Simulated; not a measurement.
# Ge2Ag2I, LDA: a self-consistent calculation at fixed positions

Program: an electronic-structure code (development build), plane waves with its own PAW datasets. The cell is a known structure type with other elements put in, at an estimated volume. It was generated, and needn't be a real material.

## Input

Lengths are in Å, energies in eV and positions fractional. Keys for the starting density, mixing and convergence are left out.

```yaml
crystal:
  lattice:
    - [0.0, 4.665078, 0.0]
    - [4.665078, 0.0, 0.0]
    - [2.332539, 2.332539, -5.444289]
  atoms:
    - { symbol: Ge, position: [0.38, 0.38, 0.24] }
    - { symbol: Ge, position: [0.62, 0.62, 0.76] }
    - { symbol: Ag, position: [0.75, 0.25, 0.5] }
    - { symbol: Ag, position: [0.25, 0.75, 0.5] }
    - { symbol: I, position: [0.0, 0.0, 0.0] }
kpoints:
  mp_grid: { grid: [4, 4, 4], shift: [0.0, 0.0, 0.5] }
magnetization:
  spin_polarized: false
scf:
  occupations: { method: fermi_dirac }
  lower_state_search: "off"
hamiltonian:
  pseudopotentials: { kind: paw }
  xc: lda
basis:
  ecutwfc: 420
```

## Result

- Free energy: -30701.8942 eV per cell, -6140.3788 eV per atom (its zero depends on the PAW datasets)
- Energy extrapolated to zero smearing: -30701.8484 eV per cell
- Valence electrons: 83
- k-points at the start of the run: 11
- Spin: not polarised

Electrons near each atom are the smooth valence density's integral over a sphere (radii in Å: Ge 1.40, Ag 1.40, I 1.40). The spheres may overlap, only waves up to 11 Å⁻¹ are summed, and the values aren't ionic charges.

| Atom | Electrons |
|---|---|
| Ge 1 | 12.73 |
| Ge 2 | 12.73 |
| Ag 3 | 18.01 |
| Ag 4 | 18.01 |
| I 5 | 14.94 |

Long-wave Fourier components of the smooth valence density, as its integral over the cell times exp(-iG·r), in electrons:

| h k l | d, Å | Re | Im |
|---|---|---|---|
| 0 0 1 | 5.444 | -17.4 | 0.00 |
| 0 1 0 | 4.288 | -3.66 | 0.00 |
| 0 1 1 | 4.288 | -3.66 | 0.00 |
| 1 0 0 | 4.288 | -3.66 | 0.00 |
| 1 0 1 | 4.288 | -3.66 | 0.00 |
| 1 1 1 | 3.299 | 4.30 | 0.00 |
| 1 -1 0 | 3.299 | 4.30 | 0.00 |
| 0 1 2 | 2.865 | 21.6 | 0.00 |
| 0 1 -1 | 2.865 | 21.6 | 0.00 |
| 1 0 2 | 2.865 | 21.6 | 0.00 |
| 1 0 -1 | 2.865 | 21.6 | 0.00 |
| 1 1 0 | 2.821 | 34.7 | 0.00 |
| 1 1 2 | 2.821 | 34.7 | 0.00 |
| 1 -1 1 | 2.821 | 34.7 | 0.00 |

This state isn't known to be the ground state.
